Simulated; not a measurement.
# PtF, r2SCAN: a self-consistent calculation at fixed positions

Program: an electronic-structure code (development build), plane waves with its own PAW datasets. The cell is a known structure type with other elements put in, then strained and with its atoms displaced. It was generated, and needn't be a real material.

## Input

Lengths are in Å, energies in eV and positions fractional. Keys for the starting density, mixing and convergence are left out.

```yaml
crystal:
  lattice:
    - [8.2e-05, 2.415, 2.414778]
    - [2.414783, 0.000184, 2.414676]
    - [2.415025, 2.41514, -5.8e-05]
  atoms:
    - { symbol: Pt, position: [0.991081, 0.018788, 0.002556] }
    - { symbol: F, position: [0.446239, 0.543256, 0.527224] }
kpoints:
  mp_grid: { grid: [6, 6, 6], shift: [0.0, 0.0, 0.0] }
magnetization:
  spin_polarized: false
scf:
  occupations: { method: fermi_dirac }
  lower_state_search: "off"
hamiltonian:
  pseudopotentials: { kind: paw }
  xc: r2scan
basis:
  ecutwfc: 500
```

## Result

- Free energy: -13342.7864 eV per cell, -6671.3932 eV per atom (its zero depends on the PAW datasets)
- Energy extrapolated to zero smearing: -13342.7466 eV per cell
- Valence electrons: 25
- k-points at the start of the run: 112
- Spin: not polarised

Electrons near each atom are the smooth valence density's integral over a sphere (radii in Å: Pt 1.40, F 0.96). The spheres may overlap, only waves up to 11 Å⁻¹ are summed, and the values aren't ionic charges.

| Atom | Electrons |
|---|---|
| Pt 1 | 16.56 |
| F 2 | 6.64 |

Long-wave Fourier components of the smooth valence density, as its integral over the cell times exp(-iG·r), in electrons:

| h k l | d, Å | Re | Im |
|---|---|---|---|
| 0 0 1 | 2.789 | 5.05 | 0.71 |
| 1 1 1 | 2.788 | 4.97 | -0.25 |
| 1 0 0 | 2.788 | 5.24 | -1.14 |
| 0 1 0 | 2.788 | 5.09 | 0.19 |
| 1 0 1 | 2.415 | 13.2 | 1.12 |
| 0 1 1 | 2.415 | 12.8 | -3.15 |
| 1 1 0 | 2.415 | 13.3 | -0.23 |
| 1 1 2 | 1.708 | 7.87 | -1.33 |
| 1 0 -1 | 1.708 | 7.58 | 1.92 |
| 2 1 1 | 1.708 | 7.91 | 0.64 |
| 0 1 -1 | 1.708 | 7.96 | -0.81 |
| 1 -1 0 | 1.708 | 7.35 | 2.68 |
| 1 2 1 | 1.708 | 7.70 | -2.12 |
| 1 0 2 | 1.456 | 0.57 | 0.08 |

This state isn't known to be the ground state.
